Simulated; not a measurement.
# S8Ho4Cu4, PBE: a self-consistent calculation at fixed positions

Program: an electronic-structure code (development build), plane waves with its own PAW datasets. The cell matches entry 7221517 of the Crystallography Open Database, at 1.000 times its volume per atom.

## Input

Lengths are in Å, energies in eV and positions fractional. Keys for the starting density, mixing and convergence are left out.

```yaml
crystal:
  lattice:
    - [13.366402, 0.0, 0.0]
    - [0.0, 3.965267, 0.0]
    - [0.0, 0.0, 6.265857]
  atoms:
    - { symbol: S, position: [0.4617, 0.25, 0.76] }
    - { symbol: S, position: [0.0383, 0.75, 0.26] }
    - { symbol: S, position: [0.9617, 0.25, 0.74] }
    - { symbol: S, position: [0.5383, 0.75, 0.24] }
    - { symbol: Ho, position: [0.13474, 0.25, 0.49299] }
    - { symbol: Ho, position: [0.36526, 0.75, 0.99299] }
    - { symbol: Ho, position: [0.63474, 0.25, 0.00701] }
    - { symbol: Ho, position: [0.86526, 0.75, 0.50701] }
    - { symbol: Cu, position: [0.4469, 0.25, 0.389] }
    - { symbol: Cu, position: [0.0531, 0.75, 0.889] }
    - { symbol: Cu, position: [0.9469, 0.25, 0.111] }
    - { symbol: Cu, position: [0.5531, 0.75, 0.611] }
    - { symbol: S, position: [0.2931, 0.25, 0.2313] }
    - { symbol: S, position: [0.2069, 0.75, 0.7313] }
    - { symbol: S, position: [0.7931, 0.25, 0.2687] }
    - { symbol: S, position: [0.7069, 0.75, 0.7687] }
kpoints:
  mp_grid: { grid: [2, 5, 3], shift: [0.0, 0.5, 0.5] }
magnetization:
  spin_polarized: false
scf:
  occupations: { method: fermi_dirac }
  lower_state_search: "off"
hamiltonian:
  pseudopotentials: { kind: paw }
  xc: pbe
basis:
  ecutwfc: 420
```

## Result

- Free energy: -79005.1986 eV per cell, -4937.8249 eV per atom (its zero depends on the PAW datasets)
- Energy extrapolated to zero smearing: -79003.8449 eV per cell
- Valence electrons: 208
- k-points at the start of the run: 12
- Spin: not polarised

Electrons near each atom are the smooth valence density's integral over a sphere (radii in Å: S 1.32, Ho 1.40, Cu 1.40). The spheres may overlap, only waves up to 11 Å⁻¹ are summed, and the values aren't ionic charges.

| Atom | Electrons |
|---|---|
| S 1 | 5.44 |
| S 2 | 5.44 |
| S 3 | 5.44 |
| S 4 | 5.44 |
| Ho 5 | 18.96 |
| Ho 6 | 18.96 |
| Ho 7 | 18.96 |
| Ho 8 | 18.96 |
| Cu 9 | 18.53 |
| Cu 10 | 18.53 |
| Cu 11 | 18.53 |
| Cu 12 | 18.53 |
| S 13 | 5.45 |
| S 14 | 5.45 |
| S 15 | 5.45 |
| S 16 | 5.45 |

Long-wave Fourier components of the smooth valence density, as the integral over the cell of the density times exp(-iG·r), in electrons:

| h k l | d, Å | Re | Im |
|---|---|---|---|
| 2 0 0 | 6.683 | 47.2 | 0.00 |
| 1 0 1 | 5.673 | 0.93 | 0.00 |
| 1 0 -1 | 5.673 | 0.93 | 0.00 |
| 2 0 1 | 4.571 | 24.6 | 0.00 |
| 2 0 -1 | 4.571 | -24.6 | 0.00 |
| 3 0 1 | 3.631 | 76.3 | 0.00 |
| 3 0 -1 | 3.631 | 76.3 | 0.00 |
| 2 1 0 | 3.410 | -7.66 | 0.00 |
| 2 -1 0 | 3.410 | 7.66 | 0.00 |
| 0 1 1 | 3.351 | -41.6 | 0.00 |
| 0 1 -1 | 3.351 | 41.6 | 0.00 |
| 4 0 0 | 3.342 | -29.1 | 0.00 |
| 1 1 1 | 3.250 | 56.1 | 0.00 |
| 1 1 -1 | 3.250 | 56.1 | 0.00 |

This state isn't known to be the ground state. Spin polarisation was switched off, and a magnetic state may lie much lower.
